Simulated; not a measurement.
# O2, a composed functional: a self-consistent calculation at fixed positions

Program: an electronic-structure code (development build), plane waves with its own PAW datasets. The system is an isolated atom, molecule or cluster in a periodic box.

## Input

Lengths are in Å, energies in eV and positions fractional. Keys for the starting density, mixing and convergence are left out.

```yaml
crystal:
  lattice:
    - [10.00203, 0.0, 0.0]
    - [0.0, 11.933723, 0.0]
    - [0.0, 0.0, 9.699926]
  atoms:
    - { symbol: O, position: [0.30558, 0.197439, 0.402697] }
    - { symbol: O, position: [0.181541, 0.231795, 0.475474] }
kpoints:
  mp_grid: { grid: [1, 1, 1], shift: [0.0, 0.0, 0.0] }
magnetization:
  spin_polarized: false
scf:
  occupations: { method: fermi_dirac }
  lower_state_search: "off"
hamiltonian:
  pseudopotentials: { kind: paw }
  xc: { exchange: { b88: 0.4, rpw86: 0.6 }, correlation: vwn5 }
basis:
  ecutwfc: 420
```

## Result

- Free energy: -1151.7288 eV per cell, -575.8644 eV per atom (its zero depends on the PAW datasets)
- Energy extrapolated to zero smearing: -1151.5902 eV per cell
- Valence electrons: 12
- k-points at the start of the run: 1
- Spin: not polarised

Electrons near each atom are the smooth valence density's integral over a sphere (radii in Å: O 0.95). The spheres may overlap, only waves up to 11 Å⁻¹ are summed, and the values aren't ionic charges.

| Atom | Electrons |
|---|---|
| O 1 | 5.29 |
| O 2 | 5.29 |

Long-wave Fourier components of the smooth valence density, as its integral over the cell times exp(-iG·r), in electrons:

| h k l | d, Å | Re | Im |
|---|---|---|---|
| 0 1 0 | 11.934 | 2.57 | -11.4 |
| 1 0 0 | 10.002 | 0.43 | -10.7 |
| 0 0 1 | 9.700 | -10.4 | -4.21 |
| 1 1 0 | 7.666 | -10.5 | -2.82 |
| 1 -1 0 | 7.666 | 9.78 | -1.80 |
| 0 1 1 | 7.527 | -6.06 | 8.76 |
| 0 1 -1 | 7.527 | 1.79 | 11.1 |
| 1 0 1 | 6.963 | -4.53 | 10.0 |
| 1 0 -1 | 6.963 | 3.06 | 8.58 |
| 1 1 1 | 6.014 | 8.69 | 6.55 |
| 1 1 -1 | 6.014 | 9.45 | -1.14 |
| 1 -1 1 | 6.014 | -10.3 | -2.10 |
| 1 -1 -1 | 6.014 | -6.90 | 4.37 |
| 0 2 0 | 5.967 | -9.60 | -4.57 |

This state isn't known to be the ground state.
